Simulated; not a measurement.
# V16Fe16, r2SCAN: a self-consistent calculation at fixed positions

Program: an electronic-structure code (development build), plane waves with its own PAW datasets. The cell is a crystal's, with a point defect. It was generated, and needn't be a real material.

## Input

Lengths are in Å, energies in eV and positions fractional. Keys for the starting density, mixing and convergence are left out.

```yaml
crystal:
  lattice:
    - [5.865762, 2.936404, 0.092028]
    - [-5.799882, 8.677451, -0.091611]
    - [0.091924, 0.000208, 5.834495]
  atoms:
    - { symbol: V, position: [0.308008, 0.057471, 0.250347] }
    - { symbol: V, position: [0.305246, 0.061981, 0.750079] }
    - { symbol: V, position: [0.562639, 0.312152, 0.253936] }
    - { symbol: V, position: [0.562924, 0.313561, 0.740104] }
    - { symbol: V, position: [0.807736, 0.567379, 0.245293] }
    - { symbol: V, position: [0.810244, 0.559478, 0.751937] }
    - { symbol: V, position: [0.068413, 0.808679, 0.25464] }
    - { symbol: V, position: [0.069222, 0.814342, 0.745582] }
    - { symbol: V, position: [0.947333, 0.188842, 0.249633] }
    - { symbol: V, position: [0.940126, 0.188443, 0.744322] }
    - { symbol: V, position: [0.193544, 0.44187, 0.247145] }
    - { symbol: V, position: [0.188615, 0.435024, 0.755566] }
    - { symbol: V, position: [0.444874, 0.687219, 0.247297] }
    - { symbol: V, position: [0.44587, 0.686829, 0.752708] }
    - { symbol: Fe, position: [0.691339, 0.938452, 0.242764] }
    - { symbol: V, position: [0.696895, 0.940538, 0.755704] }
    - { symbol: Fe, position: [0.000432, 0.99379, 0.005052] }
    - { symbol: V, position: [0.997745, 0.003719, 0.500555] }
    - { symbol: Fe, position: [0.239815, 0.249033, 0.999508] }
    - { symbol: Fe, position: [0.247897, 0.252346, 0.487763] }
    - { symbol: Fe, position: [0.493437, 0.500895, 0.997093] }
    - { symbol: Fe, position: [0.496676, 0.504032, 0.503272] }
    - { symbol: Fe, position: [0.744738, 0.75238, 0.002684] }
    - { symbol: Fe, position: [0.747752, 0.752252, 0.502137] }
    - { symbol: Fe, position: [0.62323, 0.12813, 0.001093] }
    - { symbol: Fe, position: [0.622218, 0.12989, 0.49818] }
    - { symbol: Fe, position: [0.871009, 0.377, 0.995743] }
    - { symbol: Fe, position: [0.871432, 0.368969, 0.507801] }
    - { symbol: Fe, position: [0.130577, 0.624256, 0.992752] }
    - { symbol: Fe, position: [0.123654, 0.621764, 0.499472] }
    - { symbol: Fe, position: [0.376268, 0.871473, 0.000246] }
    - { symbol: Fe, position: [0.373264, 0.882825, 0.514046] }
kpoints:
  mp_grid: { grid: [3, 2, 3], shift: [0.0, 0.0, 0.5] }
magnetization:
  spin_polarized: false
scf:
  occupations: { method: fermi_dirac }
  lower_state_search: "off"
hamiltonian:
  pseudopotentials: { kind: paw }
  xc: r2scan
basis:
  ecutwfc: 500
```

## Result

- Free energy: -118441.2496 eV per cell, -3701.2890 eV per atom (its zero depends on the PAW datasets)
- Energy extrapolated to zero smearing: -118440.3416 eV per cell
- Valence electrons: 464
- k-points at the start of the run: 10
- Spin: not polarised

Electrons near each atom are the smooth valence density's integral over a sphere (radii in Å: V 1.40, Fe 1.40). The spheres may overlap, only waves up to 11 Å⁻¹ are summed, and the values aren't ionic charges.

| Atom | Electrons |
|---|---|
| V 1 | 12.50 |
| V 2 | 12.51 |
| V 3 | 12.46 |
| V 4 | 12.49 |
| V 5 | 12.42 |
| V 6 | 12.46 |
| V 7 | 12.46 |
| V 8 | 12.50 |
| V 9 | 12.52 |
| V 10 | 12.54 |
| V 11 | 12.48 |
| V 12 | 12.51 |
| V 13 | 12.48 |
| V 14 | 12.52 |
| Fe 15 | 15.93 |
| V 16 | 12.47 |
| Fe 17 | 16.10 |
| V 18 | 12.72 |
| Fe 19 | 16.08 |
| Fe 20 | 16.12 |
| Fe 21 | 16.13 |
| Fe 22 | 16.11 |
| Fe 23 | 16.08 |
| Fe 24 | 16.05 |
| Fe 25 | 15.98 |
| Fe 26 | 16.04 |
| Fe 27 | 16.05 |
| Fe 28 | 16.08 |
| Fe 29 | 16.07 |
| Fe 30 | 16.03 |
| Fe 31 | 16.06 |
| Fe 32 | 16.06 |

Long-wave Fourier components of the smooth valence density, as the integral over the cell of the density times exp(-iG·r), in electrons:

| h k l | d, Å | Re | Im |
|---|---|---|---|
| 0 1 0 | 10.355 | -0.27 | 0.91 |
| 1 0 0 | 6.507 | -4.48 | 1.49 |
| 1 -1 0 | 5.847 | -0.06 | 5.52 |
| 0 0 1 | 5.832 | 3.65 | -1.43 |
| 1 1 0 | 5.224 | -2.67 | 0.11 |
| 0 2 0 | 5.178 | -0.92 | 2.70 |
| 0 1 -1 | 5.113 | 1.31 | 7.46 |
| 0 1 1 | 5.051 | 3.32 | -0.80 |
| 1 0 1 | 4.401 | 4.73 | 1.31 |
| 1 -2 0 | 4.322 | -1.40 | -1.60 |
| 1 0 -1 | 4.288 | 0.48 | -1.61 |
| 1 -1 1 | 4.196 | 6.40 | 0.14 |
| 1 -1 -1 | 4.066 | -0.09 | 6.62 |
| 1 1 1 | 3.918 | 6.15 | 3.61 |

This state isn't known to be the ground state. Spin polarisation was switched off, and a magnetic state may lie much lower.
